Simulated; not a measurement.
# LaPb3, a composed functional: a self-consistent calculation at fixed positions

Program: an electronic-structure code (development build), plane waves with its own PAW datasets. The cell is a known structure type with other elements put in, at an estimated volume. It was generated, and needn't be a real material.

## Input

Lengths are in Å, energies in eV and positions fractional. Keys for the starting density, mixing and convergence are left out.

```yaml
crystal:
  lattice:
    - [4.916764, 0.0, 0.0]
    - [0.0, 4.916764, 0.0]
    - [0.0, 0.0, 4.916764]
  atoms:
    - { symbol: La, position: [0.0, 0.0, 0.0] }
    - { symbol: Pb, position: [0.0, 0.5, 0.5] }
    - { symbol: Pb, position: [0.5, 0.0, 0.5] }
    - { symbol: Pb, position: [0.5, 0.5, 0.0] }
kpoints:
  mp_grid: { grid: [4, 4, 4], shift: [0.0, 0.0, 0.0] }
magnetization:
  spin_polarized: false
scf:
  occupations: { method: methfessel_paxton, width: 0.0317 }
  lower_state_search: "off"
hamiltonian:
  pseudopotentials: { kind: paw }
  xc: { exchange: b88, correlation: none }
basis:
  ecutwfc: 420
```

## Result

- Free energy: -41627.6979 eV per cell, -10406.9245 eV per atom (its zero depends on the PAW datasets)
- Energy extrapolated to zero smearing: -41627.6972 eV per cell
- Valence electrons: 53
- k-points at the start of the run: 10
- Spin: not polarised

Electrons near each atom are the smooth valence density's integral over a sphere (radii in Å: La 1.40, Pb 1.40). The spheres may overlap, only waves up to 11 Å⁻¹ are summed, and the values aren't ionic charges.

| Atom | Electrons |
|---|---|
| La 1 | 8.22 |
| Pb 2 | 12.09 |
| Pb 3 | 12.09 |
| Pb 4 | 12.09 |

Long-wave Fourier components of the smooth valence density, as its integral over the cell times exp(-iG·r), in electrons:

| h k l | d, Å | Re | Im |
|---|---|---|---|
| 0 0 1 | 4.917 | -3.60 | 0.00 |
| 0 1 0 | 4.917 | -3.60 | 0.00 |
| 1 0 0 | 4.917 | -3.60 | 0.00 |
| 0 1 1 | 3.477 | -3.71 | 0.00 |
| 0 1 -1 | 3.477 | -3.71 | 0.00 |
| 1 0 1 | 3.477 | -3.71 | 0.00 |
| 1 0 -1 | 3.477 | -3.71 | 0.00 |
| 1 1 0 | 3.477 | -3.71 | 0.00 |
| 1 -1 0 | 3.477 | -3.71 | 0.00 |
| 1 1 1 | 2.839 | 24.7 | 0.00 |
| 1 1 -1 | 2.839 | 24.7 | 0.00 |
| 1 -1 1 | 2.839 | 24.7 | 0.00 |
| 1 -1 -1 | 2.839 | 24.7 | 0.00 |
| 0 0 2 | 2.458 | 20.2 | 0.00 |

This state isn't known to be the ground state.
